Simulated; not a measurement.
# NbWF6, a composed functional: a self-consistent calculation at fixed positions

Program: an electronic-structure code (development build), plane waves with its own PAW datasets. The cell is a known structure type with other elements put in, then strained and with its atoms displaced. It was generated, and needn't be a real material.

## Input

Lengths are in Å, energies in eV and positions fractional. Keys for the starting density, mixing and convergence are left out.

```yaml
crystal:
  lattice:
    - [0.003131, 5.663046, 0.00213]
    - [5.657783, 0.003131, 0.021762]
    - [2.813855, 2.831463, -4.157511]
  atoms:
    - { symbol: Nb, position: [0.994602, 0.989849, 0.003951] }
    - { symbol: W, position: [0.496247, 0.479909, 0.003607] }
    - { symbol: F, position: [0.255962, 0.244314, 0.990092] }
    - { symbol: F, position: [0.253524, 0.758749, 0.990546] }
    - { symbol: F, position: [0.764192, 0.753367, 0.991991] }
    - { symbol: F, position: [0.76253, 0.224724, 0.005449] }
    - { symbol: F, position: [0.212235, 0.207115, 0.569931] }
    - { symbol: F, position: [0.776114, 0.790035, 0.440713] }
kpoints:
  mp_grid: { grid: [4, 4, 4], shift: [0.0, 0.0, 0.0] }
magnetization:
  spin_polarized: false
scf:
  occupations: { method: tetrahedron }
  lower_state_search: "off"
hamiltonian:
  pseudopotentials: { kind: paw }
  xc: { exchange: { b88: 0.83, slater: 0.17 }, correlation: lda }
basis:
  ecutwfc: 420
```

## Result

- Free energy: -19916.0085 eV per cell, -2489.5011 eV per atom (its zero depends on the PAW datasets)
- Valence electrons: 69
- k-points at the start of the run: 36
- Spin: not polarised

Electrons near each atom are the smooth valence density's integral over a sphere (radii in Å: Nb 1.40, W 1.40, F 0.96). The spheres may overlap, only waves up to 11 Å⁻¹ are summed, and the values aren't ionic charges.

| Atom | Electrons |
|---|---|
| Nb 1 | 12.77 |
| W 2 | 12.44 |
| F 3 | 6.81 |
| F 4 | 6.79 |
| F 5 | 6.80 |
| F 6 | 6.83 |
| F 7 | 6.83 |
| F 8 | 6.82 |

Long-wave Fourier components of the smooth valence density, as its integral over the cell times exp(-iG·r), in electrons:

| h k l | d, Å | Re | Im |
|---|---|---|---|
| 0 1 0 | 4.699 | 4.10 | -0.59 |
| 1 0 0 | 4.686 | 2.27 | 0.12 |
| 1 0 1 | 4.683 | 2.99 | 0.04 |
| 0 1 1 | 4.665 | 2.14 | -0.65 |
| 0 0 1 | 4.169 | 31.7 | 0.80 |
| 1 1 1 | 4.005 | 30.2 | 2.13 |
| 1 -1 0 | 4.000 | 30.3 | -0.51 |
| 1 1 0 | 2.897 | 3.88 | 1.90 |
| 1 -1 1 | 2.894 | 4.16 | -0.40 |
| 1 1 2 | 2.880 | 3.43 | 0.95 |
| 1 -1 -1 | 2.879 | 3.41 | -1.34 |
| 2 0 1 | 2.832 | 2.77 | 2.55 |
| 0 2 1 | 2.829 | 2.62 | 0.11 |
| 0 1 -1 | 2.502 | -4.69 | -0.60 |

This state isn't known to be the ground state.
